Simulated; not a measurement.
# ZnSe, PBE: a self-consistent calculation at fixed positions

Program: an electronic-structure code (development build), plane waves with its own PAW datasets. The cell is a known structure type with other elements put in, at an estimated volume. It was generated, and needn't be a real material.

## Input

Lengths are in Å, energies in eV and positions fractional. Keys for the starting density, mixing and convergence are left out.

```yaml
crystal:
  lattice:
    - [0.0, 2.830251, 2.830251]
    - [2.830251, 0.0, 2.830251]
    - [2.830251, 2.830251, 0.0]
  atoms:
    - { symbol: Zn, position: [0.25, 0.25, 0.25] }
    - { symbol: Se, position: [0.0, 0.0, 0.0] }
kpoints:
  mp_grid: { grid: [6, 6, 6], shift: [0.0, 0.0, 0.0] }
magnetization:
  spin_polarized: false
scf:
  occupations: { method: gaussian, width: 0.0167 }
  lower_state_search: "off"
hamiltonian:
  pseudopotentials: { kind: paw }
  xc: pbe
basis:
  ecutwfc: 420
```

## Result

- Free energy: -8789.5187 eV per cell, -4394.7594 eV per atom (its zero depends on the PAW datasets)
- Energy extrapolated to zero smearing: -8789.5187 eV per cell
- Valence electrons: 28
- k-points at the start of the run: 16
- Spin: not polarised

Electrons near each atom are the smooth valence density's integral over a sphere (radii in Å: Zn 1.40, Se 1.40). The spheres may overlap, only waves up to 11 Å⁻¹ are summed, and the values aren't ionic charges.

| Atom | Electrons |
|---|---|
| Zn 1 | 11.28 |
| Se 2 | 15.13 |

Long-wave Fourier components of the smooth valence density, as its integral over the cell times exp(-iG·r), in electrons:

| h k l | d, Å | Re | Im |
|---|---|---|---|
| 0 0 1 | 3.268 | 11.5 | -8.79 |
| 0 1 0 | 3.268 | 11.5 | -8.79 |
| 1 0 0 | 3.268 | 11.5 | -8.79 |
| 1 1 1 | 3.268 | 11.5 | 8.79 |
| 0 1 1 | 2.830 | 2.33 | 0.00 |
| 1 0 1 | 2.830 | 2.33 | 0.00 |
| 1 1 0 | 2.830 | 2.33 | 0.00 |
| 0 1 -1 | 2.001 | 14.2 | 0.00 |
| 1 0 -1 | 2.001 | 14.2 | 0.00 |
| 1 1 2 | 2.001 | 14.2 | 0.00 |
| 1 -1 0 | 2.001 | 14.2 | 0.00 |
| 1 2 1 | 2.001 | 14.2 | 0.00 |
| 2 1 1 | 2.001 | 14.2 | 0.00 |
| 0 1 2 | 1.707 | 6.52 | 5.52 |

This state isn't known to be the ground state.
